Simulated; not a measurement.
# K3Ag3As2, revPBE: a self-consistent calculation at fixed positions

Program: an electronic-structure code (development build), plane waves with its own PAW datasets. The cell is a slab in vacuum. It was generated, and needn't be a real material.

## Input

Lengths are in Å, energies in eV and positions fractional. Keys for the starting density, mixing and convergence are left out.

```yaml
crystal:
  lattice:
    - [10.340725, 0.0, 0.0]
    - [1.529994, 7.924929, 0.0]
    - [0.0, 0.0, 10.407522]
  atoms:
    - { symbol: K, position: [0.66828, 0.58168, 0.102514] }
    - { symbol: Ag, position: [0.186584, 0.041645, 0.111676] }
    - { symbol: Ag, position: [0.915794, 0.11682, 0.2566] }
    - { symbol: Ag, position: [0.702377, 0.029748, 0.108788] }
    - { symbol: K, position: [0.354843, 0.378473, 0.172086] }
    - { symbol: K, position: [0.966641, 0.757504, 0.062392] }
    - { symbol: As, position: [0.032441, 0.406277, 0.160145] }
    - { symbol: As, position: [0.310628, 0.761594, 0.01229] }
kpoints:
  mp_grid: { grid: [2, 3, 1], shift: [0.5, 0.5, 0.0] }
magnetization:
  spin_polarized: false
scf:
  occupations: { method: fermi_dirac, width: 0.0543 }
  lower_state_search: "off"
hamiltonian:
  pseudopotentials: { kind: paw }
  xc: revpbe
basis:
  ecutwfc: 420
```

## Result

- Free energy: -37128.7441 eV per cell, -4641.0930 eV per atom (its zero depends on the PAW datasets)
- Energy extrapolated to zero smearing: -37128.6784 eV per cell
- Valence electrons: 114
- k-points at the start of the run: 3
- Spin: not polarised

Electrons near each atom are the smooth valence density's integral over a sphere (radii in Å: K 1.40, Ag 1.40, As 1.40). The spheres may overlap, only waves up to 11 Å⁻¹ are summed, and the values aren't ionic charges.

| Atom | Electrons |
|---|---|
| K 1 | 7.79 |
| Ag 2 | 17.91 |
| Ag 3 | 17.84 |
| Ag 4 | 17.93 |
| K 5 | 7.81 |
| K 6 | 7.85 |
| As 7 | 13.72 |
| As 8 | 13.72 |

Long-wave Fourier components of the smooth valence density, as its integral over the cell times exp(-iG·r), in electrons:

| h k l | d, Å | Re | Im |
|---|---|---|---|
| 0 0 1 | 10.408 | 68.1 | -70.6 |
| 1 0 0 | 10.153 | 25.4 | -4.38 |
| 0 1 0 | 7.925 | 25.1 | -7.24 |
| 1 0 1 | 7.268 | 9.44 | -34.3 |
| 1 0 -1 | 7.268 | -0.56 | 13.8 |
| 1 1 0 | 6.915 | 15.0 | -7.33 |
| 0 1 1 | 6.305 | -8.35 | -4.59 |
| 0 1 -1 | 6.305 | 33.9 | 27.6 |
| 1 1 1 | 5.760 | 0.04 | -9.85 |
| 1 1 -1 | 5.760 | 7.10 | 2.07 |
| 1 -1 0 | 5.742 | 0.22 | 21.9 |
| 0 0 2 | 5.204 | -0.01 | -62.5 |
| 2 0 0 | 5.077 | -13.4 | 0.76 |
| 1 -1 1 | 5.027 | 14.5 | -6.79 |

This state isn't known to be the ground state.
